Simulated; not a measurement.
# Pr3Mg3Pt3, PBE: a self-consistent calculation at fixed positions

Program: an electronic-structure code (development build), plane waves with its own PAW datasets. The cell is strained, with displaced atoms. It was generated, and needn't be a real material.

## Input

Lengths are in Å, energies in eV and positions fractional. Keys for the starting density, mixing and convergence are left out.

```yaml
crystal:
  lattice:
    - [7.503174, 0.045969, 0.233225]
    - [-3.711777, 6.485187, -0.139075]
    - [0.127924, -0.014227, 4.095245]
  atoms:
    - { symbol: Pr, position: [0.599846, 0.004521, 0.031699] }
    - { symbol: Pr, position: [0.390918, 0.395251, 0.072459] }
    - { symbol: Pr, position: [0.003878, 0.557341, 0.02913] }
    - { symbol: Mg, position: [0.238149, 0.011359, 0.472631] }
    - { symbol: Mg, position: [0.798773, 0.747196, 0.432725] }
    - { symbol: Mg, position: [0.0023, 0.21934, 0.50851] }
    - { symbol: Pt, position: [0.001813, 0.987564, 0.966666] }
    - { symbol: Pt, position: [0.70072, 0.36413, 0.58902] }
    - { symbol: Pt, position: [0.367294, 0.722081, 0.497488] }
kpoints:
  mp_grid: { grid: [3, 3, 5], shift: [0.5, 0.5, 0.0] }
magnetization:
  spin_polarized: false
scf:
  occupations: { method: fermi_dirac }
  lower_state_search: "off"
hamiltonian:
  pseudopotentials: { kind: paw }
  xc: pbe
basis:
  ecutwfc: 420
```

## Result

- Free energy: -64148.9589 eV per cell, -7127.6621 eV per atom (its zero depends on the PAW datasets)
- Energy extrapolated to zero smearing: -64148.3027 eV per cell
- Valence electrons: 123
- k-points at the start of the run: 23
- Spin: not polarised

Electrons near each atom are the smooth valence density's integral over a sphere (radii in Å: Pr 1.40, Mg 1.40, Pt 1.40). The spheres may overlap, only waves up to 11 Å⁻¹ are summed, and the values aren't ionic charges.

| Atom | Electrons |
|---|---|
| Pr 1 | 10.50 |
| Pr 2 | 10.45 |
| Pr 3 | 10.50 |
| Mg 4 | 9.20 |
| Mg 5 | 9.21 |
| Mg 6 | 9.19 |
| Pt 7 | 17.11 |
| Pt 8 | 17.02 |
| Pt 9 | 17.00 |

Long-wave Fourier components of the smooth valence density, as its integral over the cell times exp(-iG·r), in electrons:

| h k l | d, Å | Re | Im |
|---|---|---|---|
| 1 0 0 | 6.529 | 6.73 | 1.96 |
| 0 1 0 | 6.508 | 5.63 | 1.46 |
| 1 -1 0 | 6.458 | 1.52 | -2.73 |
| 0 0 1 | 4.089 | -12.4 | -0.89 |
| 1 1 0 | 3.775 | 18.8 | -10.2 |
| 2 -1 0 | 3.746 | 27.1 | -7.05 |
| 1 -2 0 | 3.734 | 22.3 | 7.11 |
| 1 -1 1 | 3.548 | 14.1 | -2.48 |
| 1 0 1 | 3.547 | 4.18 | 2.20 |
| 0 1 -1 | 3.474 | 0.97 | -3.11 |
| 0 1 1 | 3.451 | 14.7 | -4.53 |
| 1 0 -1 | 3.389 | 15.4 | -2.24 |
| 1 -1 -1 | 3.369 | 6.19 | 6.30 |
| 2 0 0 | 3.264 | 4.52 | 7.44 |

This state isn't known to be the ground state.
